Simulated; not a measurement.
# Ru3Al3, r2SCAN: a self-consistent calculation at fixed positions

Program: an electronic-structure code (development build), plane waves with its own PAW datasets. The cell is a slab in vacuum. It was generated, and needn't be a real material.

## Input

Lengths are in Å, energies in eV and positions fractional. Keys for the starting density, mixing and convergence are left out.

```yaml
crystal:
  lattice:
    - [4.361543, 0.0, 0.0]
    - [-0.040484, 3.089987, 0.0]
    - [0.0, 0.0, 21.1517172]
  atoms:
    - { symbol: Ru, position: [0.756148, 0.523188, 0.40185863] }
    - { symbol: Ru, position: [0.261476, 0.515941, 0.4994185] }
    - { symbol: Ru, position: [0.773514, 0.531355, 0.59814138] }
    - { symbol: Al, position: [0.254829, 0.007653, 0.40258477] }
    - { symbol: Al, position: [0.753495, 0.003992, 0.49978075] }
    - { symbol: Al, position: [0.292938, 0.020307, 0.59779322] }
kpoints:
  mp_grid: { grid: [4, 6, 1], shift: [0.0, 0.0, 0.0] }
magnetization:
  spin_polarized: false
scf:
  occupations: { method: fermi_dirac }
  lower_state_search: "off"
hamiltonian:
  pseudopotentials: { kind: paw }
  xc: r2scan
efield:
  axis: 3
  dipole_correction: true
basis:
  ecutwfc: 500
```

## Result

- Free energy: -19293.3228 eV per cell, -3215.5538 eV per atom (its zero depends on the PAW datasets)
- Energy extrapolated to zero smearing: -19293.2300 eV per cell
- Valence electrons: 57
- k-points at the start of the run: 14
- Spin: not polarised

Electrons near each atom are the smooth valence density's integral over a sphere (radii in Å: Ru 1.40, Al 1.40). The spheres may overlap, only waves up to 11 Å⁻¹ are summed, and the values aren't ionic charges.

| Atom | Electrons |
|---|---|
| Ru 1 | 15.08 |
| Ru 2 | 15.29 |
| Ru 3 | 15.08 |
| Al 4 | 2.25 |
| Al 5 | 2.51 |
| Al 6 | 2.24 |

Long-wave Fourier components of the smooth valence density, as its integral over the cell times exp(-iG·r), in electrons:

| h k l | d, Å | Re | Im |
|---|---|---|---|
| 0 0 1 | 21.152 | -49.3 | -0.06 |
| 0 0 2 | 10.576 | 29.9 | 0.12 |
| 0 0 3 | 7.051 | -7.69 | -0.17 |
| 0 0 4 | 5.288 | -8.39 | 0.22 |
| 1 0 0 | 4.361 | 1.01 | 11.1 |
| 1 0 1 | 4.271 | -0.67 | -6.37 |
| 1 0 -1 | 4.271 | -0.67 | -7.54 |
| 0 0 5 | 4.230 | 13.6 | -0.26 |
| 1 0 2 | 4.032 | -0.21 | -4.55 |
| 1 0 -2 | 4.032 | -0.24 | -2.66 |
| 1 0 3 | 3.709 | 1.25 | 17.0 |
| 1 0 -3 | 3.709 | 1.35 | 15.1 |
| 0 0 6 | 3.525 | -8.66 | 0.27 |
| 1 0 4 | 3.365 | -2.00 | -25.9 |

This state isn't known to be the ground state.
